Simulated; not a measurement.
# Bi2IO4Pr, r2SCAN: a self-consistent calculation at fixed positions

Program: an electronic-structure code (development build), plane waves with its own PAW datasets. The cell is a known structure type with other elements put in, at an estimated volume. It was generated, and needn't be a real material.

## Input

Lengths are in Å, energies in eV and positions fractional. Keys for the starting density, mixing and convergence are left out.

```yaml
crystal:
  lattice:
    - [3.932665, 0.0, 0.0]
    - [0.0, 3.932665, 0.0]
    - [0.0, 0.0, 9.695312]
  atoms:
    - { symbol: Bi, position: [0.5, 0.5, 0.7428] }
    - { symbol: Bi, position: [0.5, 0.5, 0.2572] }
    - { symbol: I, position: [0.0, 0.0, 0.5] }
    - { symbol: O, position: [0.5, 0.0, 0.86] }
    - { symbol: O, position: [0.0, 0.5, 0.86] }
    - { symbol: O, position: [0.5, 0.0, 0.14] }
    - { symbol: O, position: [0.0, 0.5, 0.14] }
    - { symbol: Pr, position: [0.0, 0.0, 0.0] }
kpoints:
  mp_grid: { grid: [5, 5, 2], shift: [0.0, 0.0, 0.0] }
magnetization:
  spin_polarized: false
scf:
  occupations: { method: gaussian, width: 0.2326 }
  lower_state_search: standard
hamiltonian:
  pseudopotentials: { kind: paw }
  xc: r2scan
basis:
  ecutwfc: 500
```

## Result

- Free energy: -41577.4446 eV per cell, -5197.1806 eV per atom (its zero depends on the PAW datasets)
- Energy extrapolated to zero smearing: -41577.2930 eV per cell
- Valence electrons: 84
- k-points at the start of the run: 26 (the crystal's symmetry wasn't imposed)
- Spin: not polarised

Electrons near each atom are the smooth valence density's integral over a sphere (radii in Å: Bi 1.40, I 1.40, O 0.95, Pr 1.40). The spheres may overlap, only waves up to 11 Å⁻¹ are summed, and the values aren't ionic charges.

| Atom | Electrons |
|---|---|
| Bi 1 | 12.67 |
| Bi 2 | 12.67 |
| I 3 | 15.14 |
| O 4 | 5.72 |
| O 5 | 5.72 |
| O 6 | 5.72 |
| O 7 | 5.72 |
| Pr 8 | 10.49 |

Long-wave Fourier components of the smooth valence density, as its integral over the cell times exp(-iG·r), in electrons:

| h k l | d, Å | Re | Im |
|---|---|---|---|
| 0 0 1 | 9.695 | 9.43 | 0.00 |
| 0 0 2 | 4.848 | -3.65 | 0.00 |
| 0 1 0 | 3.933 | 0.32 | 0.00 |
| 1 0 0 | 3.933 | 0.32 | 0.00 |
| 0 1 1 | 3.644 | -3.68 | 0.00 |
| 0 1 -1 | 3.644 | -3.68 | 0.00 |
| 1 0 1 | 3.644 | -3.68 | 0.00 |
| 1 0 -1 | 3.644 | -3.68 | 0.00 |
| 0 0 3 | 3.232 | -18.9 | 0.00 |
| 0 1 2 | 3.054 | 32.0 | 0.00 |
| 0 1 -2 | 3.054 | 32.0 | 0.00 |
| 1 0 2 | 3.054 | 32.0 | 0.00 |
| 1 0 -2 | 3.054 | 32.0 | 0.00 |
| 1 1 0 | 2.781 | 11.6 | 0.00 |

This state isn't known to be the ground state.
